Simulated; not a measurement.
# In3Cr3Sm3, a composed functional: a self-consistent calculation at fixed positions

Program: an electronic-structure code (development build), plane waves with its own PAW datasets. The cell is a known structure type with other elements put in, at an estimated volume. It was generated, and needn't be a real material.

## Input

Lengths are in Å, energies in eV and positions fractional. Keys for the starting density, mixing and convergence are left out.

```yaml
crystal:
  lattice:
    - [3.75291649, 6.500237, 0.0]
    - [-3.75291649, 6.500237, 0.0]
    - [0.0, 0.0, 3.97336448]
  atoms:
    - { symbol: In, position: [0.74758, 0.25242, 0.0] }
    - { symbol: In, position: [0.25242, 0.0, 0.0] }
    - { symbol: In, position: [0.0, 0.74758, 0.0] }
    - { symbol: Cr, position: [0.0, 0.0, 0.5] }
    - { symbol: Cr, position: [0.3333, 0.3334, 0.0] }
    - { symbol: Cr, position: [0.6667, 0.6666, 0.0] }
    - { symbol: Sm, position: [0.40915, 0.59085, 0.5] }
    - { symbol: Sm, position: [0.59085, 0.0, 0.5] }
    - { symbol: Sm, position: [0.0, 0.40915, 0.5] }
kpoints:
  mp_grid: { grid: [3, 3, 5], shift: [0.0, 0.0, 0.0] }
magnetization:
  spin_polarized: false
scf:
  occupations: { method: fermi_dirac }
  lower_state_search: "off"
hamiltonian:
  pseudopotentials: { kind: paw }
  xc: { exchange: { slater: 0.86, pbe: 0.14 }, correlation: vwn5 }
basis:
  ecutwfc: 420
```

## Result

- Free energy: -50703.7466 eV per cell, -5633.7496 eV per atom (its zero depends on the PAW datasets)
- Energy extrapolated to zero smearing: -50702.6308 eV per cell
- Valence electrons: 129
- k-points at the start of the run: 12
- Spin: not polarised

Electrons near each atom are the smooth valence density's integral over a sphere (radii in Å: In 1.40, Cr 1.40, Sm 1.40). The spheres may overlap, only waves up to 11 Å⁻¹ are summed, and the values aren't ionic charges.

| Atom | Electrons |
|---|---|
| In 1 | 11.68 |
| In 2 | 11.68 |
| In 3 | 11.68 |
| Cr 4 | 13.34 |
| Cr 5 | 13.24 |
| Cr 6 | 13.24 |
| Sm 7 | 13.80 |
| Sm 8 | 13.80 |
| Sm 9 | 13.80 |

Long-wave Fourier components of the smooth valence density, as its integral over the cell times exp(-iG·r), in electrons:

| h k l | d, Å | Re | Im |
|---|---|---|---|
| 0 1 0 | 6.500 | 1.65 | 0.00 |
| 1 0 0 | 6.500 | 1.66 | 0.00 |
| 1 1 0 | 6.500 | 1.66 | 0.00 |
| 0 0 1 | 3.973 | 6.20 | 0.00 |
| 1 2 0 | 3.753 | 9.55 | 2.56 |
| 1 -1 0 | 3.753 | 9.55 | 2.56 |
| 2 1 0 | 3.753 | 9.55 | -2.56 |
| 0 1 1 | 3.390 | -5.59 | 0.00 |
| 0 1 -1 | 3.390 | -5.59 | 0.00 |
| 1 0 1 | 3.390 | -5.58 | 0.00 |
| 1 0 -1 | 3.390 | -5.58 | 0.00 |
| 1 1 1 | 3.390 | -5.58 | 0.00 |
| 1 1 -1 | 3.390 | -5.58 | 0.00 |
| 0 2 0 | 3.250 | 8.97 | 0.00 |

This state isn't known to be the ground state.
